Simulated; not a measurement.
# N4C4Ca2, r2SCAN: a self-consistent calculation at fixed positions

Program: an electronic-structure code (development build), plane waves with its own PAW datasets. The cell is a known structure type with other elements put in, then strained and with its atoms displaced. It was generated, and needn't be a real material.

## Input

Lengths are in Å, energies in eV and positions fractional. Keys for the starting density, mixing and convergence are left out.

```yaml
crystal:
  lattice:
    - [-2.729115, 2.701819, 3.36327]
    - [2.705215, -2.69177, 3.335826]
    - [2.742697, 2.705351, -3.355146]
  atoms:
    - { symbol: "N", position: [0.339278, 0.83748, 0.170962] }
    - { symbol: "N", position: [0.816914, 0.66143, 0.495136] }
    - { symbol: "N", position: [0.658949, 0.165809, 0.840151] }
    - { symbol: "N", position: [0.172485, 0.335247, 0.514531] }
    - { symbol: C, position: [0.888474, 0.377472, 0.266874] }
    - { symbol: C, position: [0.3929, 0.121844, 0.514121] }
    - { symbol: C, position: [0.11558, 0.629492, 0.74586] }
    - { symbol: C, position: [0.623605, 0.881162, 0.497396] }
    - { symbol: Ca, position: [0.257918, 0.235814, 0.010561] }
    - { symbol: Ca, position: [0.737993, 0.7393, 0.978578] }
kpoints:
  mp_grid: { grid: [4, 4, 5], shift: [0.5, 0.0, 0.0] }
magnetization:
  spin_polarized: false
scf:
  occupations: { method: fermi_dirac }
  lower_state_search: "off"
hamiltonian:
  pseudopotentials: { kind: paw }
  xc: r2scan
basis:
  ecutwfc: 500
```

## Result

- Free energy: -6172.9924 eV per cell, -617.2992 eV per atom (its zero depends on the PAW datasets)
- Energy extrapolated to zero smearing: -6172.9521 eV per cell
- Valence electrons: 56
- k-points at the start of the run: 40
- Spin: not polarised

Electrons near each atom are the smooth valence density's integral over a sphere (radii in Å: N 1.02, C 1.06, Ca 1.40). The spheres may overlap, only waves up to 11 Å⁻¹ are summed, and the values aren't ionic charges.

| Atom | Electrons |
|---|---|
| N 1 | 5.13 |
| N 2 | 5.12 |
| N 3 | 5.14 |
| N 4 | 5.08 |
| C 5 | 4.07 |
| C 6 | 4.19 |
| C 7 | 4.07 |
| C 8 | 4.16 |
| Ca 9 | 8.60 |
| Ca 10 | 8.60 |

Long-wave Fourier components of the smooth valence density, as its integral over the cell times exp(-iG·r), in electrons:

| h k l | d, Å | Re | Im |
|---|---|---|---|
| 1 0 -1 | 4.241 | 0.28 | -0.30 |
| 1 0 0 | 4.214 | -1.65 | 0.25 |
| 0 1 0 | 4.212 | 0.23 | -0.04 |
| 0 1 -1 | 4.201 | 1.47 | 0.10 |
| 0 0 1 | 3.847 | 3.56 | 0.80 |
| 1 -1 0 | 3.828 | 3.65 | -0.95 |
| 1 1 -1 | 3.349 | 11.6 | -0.10 |
| 1 -1 -1 | 2.724 | 3.91 | -1.37 |
| 1 -1 1 | 2.704 | 4.37 | -0.28 |
| 1 1 -2 | 2.530 | -15.6 | -0.63 |
| 2 0 -1 | 2.530 | -15.7 | 0.11 |
| 1 1 0 | 2.523 | -16.2 | -0.88 |
| 0 2 -1 | 2.512 | -15.8 | -1.05 |
| 1 0 -2 | 2.294 | 4.73 | 0.38 |

This state isn't known to be the ground state.
